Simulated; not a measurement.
# F6CrTl2, r2SCAN: a self-consistent calculation at fixed positions

Program: an electronic-structure code (development build), plane waves with its own PAW datasets. The cell is a known structure type with other elements put in, then strained and with its atoms displaced. It was generated, and needn't be a real material.

## Input

Lengths are in Å, energies in eV and positions fractional. Keys for the starting density, mixing and convergence are left out.

```yaml
crystal:
  lattice:
    - [0.025371, 4.112368, 4.087815]
    - [4.109304, 6.9e-05, 4.113118]
    - [4.065583, 4.09395, 0.043789]
  atoms:
    - { symbol: F, position: [0.807241, 0.191904, 0.187248] }
    - { symbol: F, position: [0.197951, 0.803692, 0.195413] }
    - { symbol: F, position: [0.195316, 0.80646, 0.808443] }
    - { symbol: F, position: [0.805685, 0.195376, 0.806824] }
    - { symbol: F, position: [0.195376, 0.194628, 0.803936] }
    - { symbol: F, position: [0.810506, 0.803073, 0.197062] }
    - { symbol: Cr, position: [0.006764, 0.004798, 0.987161] }
    - { symbol: Tl, position: [0.237705, 0.23828, 0.269107] }
    - { symbol: Tl, position: [0.748353, 0.748891, 0.757892] }
kpoints:
  mp_grid: { grid: [4, 4, 4], shift: [0.0, 0.0, 0.0] }
magnetization:
  spin_polarized: false
scf:
  occupations: { method: fermi_dirac }
  lower_state_search: "off"
hamiltonian:
  pseudopotentials: { kind: paw }
  xc: r2scan
basis:
  ecutwfc: 500
```

## Result

- Free energy: -31154.8353 eV per cell, -3461.6484 eV per atom (its zero depends on the PAW datasets)
- Energy extrapolated to zero smearing: -31154.6972 eV per cell
- Valence electrons: 82
- k-points at the start of the run: 36
- Spin: not polarised

Electrons near each atom are the smooth valence density's integral over a sphere (radii in Å: F 0.96, Cr 1.40, Tl 1.40). The spheres may overlap, only waves up to 11 Å⁻¹ are summed, and the values aren't ionic charges.

| Atom | Electrons |
|---|---|
| F 1 | 6.96 |
| F 2 | 6.90 |
| F 3 | 7.01 |
| F 4 | 6.97 |
| F 5 | 7.00 |
| F 6 | 6.91 |
| Cr 7 | 21.66 |
| Tl 8 | 11.13 |
| Tl 9 | 11.12 |

Long-wave Fourier components of the smooth valence density, as its integral over the cell times exp(-iG·r), in electrons:

| h k l | d, Å | Re | Im |
|---|---|---|---|
| 1 1 1 | 4.744 | 24.5 | -0.01 |
| 0 1 0 | 4.744 | 25.1 | -0.20 |
| 1 0 0 | 4.705 | 25.1 | -0.59 |
| 0 0 1 | 4.676 | 23.9 | 0.90 |
| 1 0 1 | 4.103 | 8.07 | 1.11 |
| 1 1 0 | 4.078 | 8.30 | -2.29 |
| 0 1 1 | 4.074 | 8.59 | 1.15 |
| 1 2 1 | 2.907 | 17.1 | 0.13 |
| 2 1 1 | 2.899 | 16.7 | 0.78 |
| 1 -1 0 | 2.898 | 16.6 | -0.12 |
| 0 1 -1 | 2.886 | 16.2 | 0.41 |
| 1 1 2 | 2.885 | 17.0 | -0.54 |
| 1 0 -1 | 2.858 | 16.5 | 0.84 |
| 2 1 2 | 2.475 | 7.67 | 0.59 |

This state isn't known to be the ground state.
